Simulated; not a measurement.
# Ir4Nd2, r2SCAN +U: a self-consistent calculation at fixed positions

Program: an electronic-structure code (development build), plane waves with its own PAW datasets. The cell matches entry 1538594 of the Crystallography Open Database, at 1.001 times its volume per atom.

## Input

Lengths are in Å, energies in eV and positions fractional. Keys for the starting density, mixing and convergence are left out.

```yaml
crystal:
  lattice:
    - [0.0, 3.8040765, 3.8040765]
    - [3.8040765, 0.0, 3.8040765]
    - [3.8040765, 3.8040765, 0.0]
  atoms:
    - { symbol: Ir, position: [0.625, 0.625, 0.625], spin: 1.0 }
    - { symbol: Ir, position: [0.125, 0.625, 0.625], spin: 1.0 }
    - { symbol: Ir, position: [0.625, 0.625, 0.125], spin: 1.0 }
    - { symbol: Ir, position: [0.625, 0.125, 0.625], spin: 1.0 }
    - { symbol: Nd, position: [0.0, 0.0, 0.0], spin: -3.0 }
    - { symbol: Nd, position: [0.25, 0.25, 0.25], spin: -3.0 }
  symmetry: { detect: false, time_reversal: true }
kpoints:
  mp_grid: { grid: [4, 4, 4], shift: [0.0, 0.0, 0.0] }
magnetization:
  spin_polarized: true
scf:
  occupations: { method: fermi_dirac, width: 0.0214 }
  lower_state_search: "off"
hamiltonian:
  pseudopotentials: { kind: paw }
  xc: r2scan
  hubbard:
    projectors: all-electron-ortho-atomic
    sites:
      - { species: Ir, l: d, u_eff: 0.77 }
      - { species: Nd, l: f, u_eff: 2.59 }
basis:
  ecutwfc: 500
```

## Result

- Free energy: -62487.1752 eV per cell, -10414.5292 eV per atom (its zero depends on the PAW datasets)
- Energy extrapolated to zero smearing: -62487.1724 eV per cell
- Valence electrons: 96
- k-points at the start of the run: 36
- Spin: collinear
- Total spin moment of the cell: about -5.6 μB

Electrons near each atom are the smooth valence density's integral over a sphere (radii in Å: Ir 1.40, Nd 1.40). The spheres may overlap, only waves up to 11 Å⁻¹ are summed, and the values aren't ionic charges. The spin moments are the program's own, from other spheres that don't overlap.

| Atom | Electrons | Spin moment, μB |
|---|---|---|
| Ir 1 | 16.17 | 0.17 |
| Ir 2 | 16.17 | 0.17 |
| Ir 3 | 16.17 | 0.19 |
| Ir 4 | 16.17 | 0.19 |
| Nd 5 | 11.59 | -3.08 |
| Nd 6 | 11.59 | -3.08 |

Long-wave Fourier components of the smooth valence density, as its integral over the cell times exp(-iG·r), in electrons:

| h k l | d, Å | Re | Im |
|---|---|---|---|
| 0 0 1 | 4.393 | -9.17 | 9.16 |
| 0 1 0 | 4.393 | -9.16 | 9.17 |
| 1 0 0 | 4.393 | -9.17 | 9.17 |
| 1 1 1 | 4.393 | -9.17 | -9.17 |
| 0 1 -1 | 2.690 | 11.0 | 0.00 |
| 1 0 -1 | 2.690 | 11.0 | 0.00 |
| 1 1 2 | 2.690 | 11.0 | 0.00 |
| 1 2 1 | 2.690 | 11.0 | 0.00 |
| 1 -1 0 | 2.690 | 11.0 | 0.00 |
| 2 1 1 | 2.690 | 11.0 | 0.00 |
| 0 1 2 | 2.294 | 14.4 | 14.4 |
| 0 2 1 | 2.294 | 14.4 | 14.4 |
| 1 0 2 | 2.294 | 14.5 | 14.5 |
| 1 1 -1 | 2.294 | 14.5 | -14.5 |

This state isn't known to be the ground state. An open f shell has many self-consistent states, and a run often ends in a higher one.
